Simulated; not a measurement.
# Bi2Fe2O6, a composed functional: a self-consistent calculation at fixed positions

Program: an electronic-structure code (development build), plane waves with its own PAW datasets. The cell matches entry 2102913 of the Crystallography Open Database, at 1.046 times its volume per atom.

## Input

Lengths are in Å, energies in eV and positions fractional. Keys for the starting density, mixing and convergence are left out.

```yaml
crystal:
  lattice:
    - [2.84148202, 1.64052779, 4.71586766]
    - [-2.84148202, 1.64052779, 4.71586766]
    - [0.0, -3.28105559, 4.71586766]
  atoms:
    - { symbol: Bi, position: [0.0, 0.0, 0.0] }
    - { symbol: Bi, position: [0.5, 0.5, 0.5] }
    - { symbol: Fe, position: [0.22125, 0.22125, 0.22125] }
    - { symbol: Fe, position: [0.72125, 0.72125, 0.72125] }
    - { symbol: O, position: [0.40118, 0.52208, 0.93598] }
    - { symbol: O, position: [0.93598, 0.40118, 0.52208] }
    - { symbol: O, position: [0.52208, 0.93598, 0.40118] }
    - { symbol: O, position: [0.43598, 0.02208, 0.90118] }
    - { symbol: O, position: [0.02208, 0.90118, 0.43598] }
    - { symbol: O, position: [0.90118, 0.43598, 0.02208] }
kpoints:
  mp_grid: { grid: [4, 4, 4], shift: [0.0, 0.0, 0.0] }
magnetization:
  spin_polarized: true
scf:
  occupations: { method: fermi_dirac }
  lower_state_search: standard
hamiltonian:
  pseudopotentials: { kind: paw }
  xc:
    exchange: { pbe: { weight: 1.0, kappa: 0.562, mu: 0.1821 } }
    correlation: { pbe: 1.0 }
basis:
  ecutwfc: 420
```

## Result

- Free energy: -36950.7482 eV per cell, -3695.0748 eV per atom (its zero depends on the PAW datasets)
- Energy extrapolated to zero smearing: -36950.7443 eV per cell
- Valence electrons: 98
- k-points at the start of the run: 36 (the crystal's symmetry wasn't imposed)
- Spin: collinear
- Total spin moment of the cell: about 0.0 μB

Electrons near each atom are the smooth valence density's integral over a sphere (radii in Å: Bi 1.40, Fe 1.40, O 0.95). The spheres may overlap, only waves up to 11 Å⁻¹ are summed, and the values aren't ionic charges. The spin moments are the program's own, from other spheres that don't overlap.

| Atom | Electrons | Spin moment, μB |
|---|---|---|
| Bi 1 | 12.57 | 0.00 |
| Bi 2 | 12.57 | 0.00 |
| Fe 3 | 15.70 | -3.51 |
| Fe 4 | 15.70 | 3.51 |
| O 5 | 5.61 | -0.07 |
| O 6 | 5.61 | -0.07 |
| O 7 | 5.61 | -0.07 |
| O 8 | 5.61 | 0.07 |
| O 9 | 5.61 | 0.07 |
| O 10 | 5.61 | 0.07 |

Long-wave Fourier components of the smooth valence density, as its integral over the cell times exp(-iG·r), in electrons:

| h k l | d, Å | Re | Im |
|---|---|---|---|
| 0 1 1 | 4.040 | -10.1 | -15.8 |
| 1 0 1 | 4.040 | -10.1 | -15.8 |
| 1 1 0 | 4.040 | -10.1 | -15.8 |
| 1 2 1 | 2.872 | 26.8 | 8.35 |
| 2 1 1 | 2.872 | 26.8 | 8.35 |
| 1 1 2 | 2.872 | 26.8 | 8.35 |
| 1 -1 0 | 2.841 | 26.9 | 0.00 |
| 0 1 -1 | 2.841 | 26.9 | 0.00 |
| 1 0 -1 | 2.841 | 26.9 | 0.00 |
| 0 2 1 | 2.434 | 8.36 | -6.79 |
| 2 0 1 | 2.434 | -8.36 | 6.79 |
| 0 1 2 | 2.434 | -8.36 | 6.79 |
| 1 0 2 | 2.434 | 8.36 | -6.79 |
| 1 2 0 | 2.434 | -8.36 | 6.79 |

This state isn't known to be the ground state.
